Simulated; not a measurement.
# La2Pd2K2O5, PBE: a self-consistent calculation at fixed positions

Program: an electronic-structure code (development build), plane waves with its own PAW datasets. The cell is a crystal's, with a point defect. It was generated, and needn't be a real material.

## Input

Lengths are in Å, energies in eV and positions fractional. Keys for the starting density, mixing and convergence are left out.

```yaml
crystal:
  lattice:
    - [-0.034777, 4.04027, 0.149233]
    - [6.740241, -2.078722, -0.073337]
    - [2.008908, -0.285969, -7.305411]
  atoms:
    - { symbol: La, position: [0.658355, 0.313478, 0.893133] }
    - { symbol: La, position: [0.341286, 0.67907, 0.082487] }
    - { symbol: Pd, position: [0.037084, 0.016214, 0.198632] }
    - { symbol: Pd, position: [0.011501, 0.002333, 0.752611] }
    - { symbol: K, position: [0.351178, 0.739627, 0.562013] }
    - { symbol: K, position: [0.659645, 0.297458, 0.445211] }
    - { symbol: O, position: [0.858765, 0.644567, 0.874311] }
    - { symbol: O, position: [0.206278, 0.35232, 0.114474] }
    - { symbol: O, position: [0.503136, 0.97823, 0.781356] }
    - { symbol: O, position: [0.528393, 0.011233, 0.208047] }
    - { symbol: O, position: [0.834599, 0.701736, 0.286722] }
kpoints:
  mp_grid: { grid: [5, 3, 3], shift: [0.5, 0.0, 0.0] }
magnetization:
  spin_polarized: false
scf:
  occupations: { method: fermi_dirac }
  lower_state_search: "off"
hamiltonian:
  pseudopotentials: { kind: paw }
  xc: pbe
basis:
  ecutwfc: 420
```

## Result

- Free energy: -32365.2492 eV per cell, -2942.2954 eV per atom (its zero depends on the PAW datasets)
- Energy extrapolated to zero smearing: -32365.2120 eV per cell
- Valence electrons: 106
- k-points at the start of the run: 23
- Spin: not polarised

Electrons near each atom are the smooth valence density's integral over a sphere (radii in Å: La 1.40, Pd 1.40, K 1.40, O 0.95). The spheres may overlap, only waves up to 11 Å⁻¹ are summed, and the values aren't ionic charges.

| Atom | Electrons |
|---|---|
| La 1 | 8.29 |
| La 2 | 8.35 |
| Pd 3 | 17.48 |
| Pd 4 | 17.38 |
| K 5 | 7.89 |
| K 6 | 7.88 |
| O 7 | 5.66 |
| O 8 | 5.65 |
| O 9 | 5.66 |
| O 10 | 5.65 |
| O 11 | 5.60 |

Long-wave Fourier components of the smooth valence density, as its integral over the cell times exp(-iG·r), in electrons:

| h k l | d, Å | Re | Im |
|---|---|---|---|
| 0 0 1 | 7.291 | 15.4 | -2.91 |
| 0 1 0 | 6.482 | 25.5 | 4.11 |
| 0 1 1 | 5.642 | -0.14 | 1.21 |
| 0 1 -1 | 4.311 | 1.47 | -4.23 |
| 1 0 0 | 3.853 | 10.9 | 0.55 |
| 1 -1 0 | 3.847 | 9.94 | -6.50 |
| 0 0 2 | 3.646 | -23.8 | -5.54 |
| 1 -1 -1 | 3.632 | 3.94 | 5.81 |
| 0 1 2 | 3.612 | -29.4 | -12.4 |
| 1 0 1 | 3.418 | 1.95 | -3.84 |
| 1 0 -1 | 3.395 | 9.95 | -2.47 |
| 0 2 1 | 3.304 | 6.85 | 0.86 |
| 0 2 0 | 3.241 | 11.0 | -3.32 |
| 1 -1 1 | 3.211 | 9.81 | -3.01 |

This state isn't known to be the ground state.
